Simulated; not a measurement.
# Zn2Tl4O8, a composed functional: a self-consistent calculation at fixed positions

Program: an electronic-structure code (development build), plane waves with its own PAW datasets. The cell is a known structure type with other elements put in, at an estimated volume. It was generated, and needn't be a real material.

## Input

Lengths are in Å, energies in eV and positions fractional. Keys for the starting density, mixing and convergence are left out.

```yaml
crystal:
  lattice:
    - [0.0, 4.700212, 4.700212]
    - [4.700212, 0.0, 4.700212]
    - [4.700212, 4.700212, 0.0]
  atoms:
    - { symbol: Zn, position: [0.125, 0.125, 0.125] }
    - { symbol: Zn, position: [0.875, 0.875, 0.875] }
    - { symbol: Tl, position: [0.5, 0.5, 0.5] }
    - { symbol: Tl, position: [0.0, 0.5, 0.5] }
    - { symbol: Tl, position: [0.5, 0.5, 0.0] }
    - { symbol: Tl, position: [0.5, 0.0, 0.5] }
    - { symbol: O, position: [0.2622, 0.2622, 0.2622] }
    - { symbol: O, position: [0.2866, 0.7378, 0.7378] }
    - { symbol: O, position: [0.2622, 0.2622, 0.7134] }
    - { symbol: O, position: [0.7378, 0.2866, 0.7378] }
    - { symbol: O, position: [0.7134, 0.2622, 0.2622] }
    - { symbol: O, position: [0.7378, 0.7378, 0.7378] }
    - { symbol: O, position: [0.2622, 0.7134, 0.2622] }
    - { symbol: O, position: [0.7378, 0.7378, 0.2866] }
kpoints:
  mp_grid: { grid: [4, 4, 4], shift: [0.0, 0.0, 0.0] }
magnetization:
  spin_polarized: false
scf:
  occupations: { method: fermi_dirac }
  lower_state_search: "off"
hamiltonian:
  pseudopotentials: { kind: paw }
  xc: { exchange: r2scan, correlation: pbe }
basis:
  ecutwfc: 500
```

## Result

- Free energy: -57018.1874 eV per cell, -4072.7277 eV per atom (its zero depends on the PAW datasets)
- Energy extrapolated to zero smearing: -57018.1787 eV per cell
- Valence electrons: 124
- k-points at the start of the run: 8
- Spin: not polarised

Electrons near each atom are the smooth valence density's integral over a sphere (radii in Å: Zn 1.40, Tl 1.40, O 0.95). The spheres may overlap, only waves up to 11 Å⁻¹ are summed, and the values aren't ionic charges.

| Atom | Electrons |
|---|---|
| Zn 1 | 10.79 |
| Zn 2 | 10.79 |
| Tl 3 | 11.36 |
| Tl 4 | 11.36 |
| Tl 5 | 11.36 |
| Tl 6 | 11.36 |
| O 7 | 5.65 |
| O 8 | 5.65 |
| O 9 | 5.65 |
| O 10 | 5.65 |
| O 11 | 5.65 |
| O 12 | 5.65 |
| O 13 | 5.65 |
| O 14 | 5.65 |

Long-wave Fourier components of the smooth valence density, as its integral over the cell times exp(-iG·r), in electrons:

| h k l | d, Å | Re | Im |
|---|---|---|---|
| 0 0 1 | 5.427 | -11.0 | 0.00 |
| 0 1 0 | 5.427 | -11.0 | 0.00 |
| 1 0 0 | 5.427 | -11.0 | 0.00 |
| 1 1 1 | 5.427 | 11.0 | 0.00 |
| 1 2 1 | 3.324 | -18.4 | 0.00 |
| 2 1 1 | 3.324 | -18.4 | 0.00 |
| 0 1 -1 | 3.324 | 18.4 | 0.00 |
| 1 0 -1 | 3.324 | 18.4 | 0.00 |
| 1 1 2 | 3.324 | -18.4 | 0.00 |
| 1 -1 0 | 3.324 | 18.4 | 0.00 |
| 1 1 -1 | 2.834 | 23.2 | 0.00 |
| 1 2 0 | 2.834 | -23.2 | 0.00 |
| 1 2 2 | 2.834 | -23.2 | 0.00 |
| 2 1 0 | 2.834 | -23.2 | 0.00 |

This state isn't known to be the ground state.
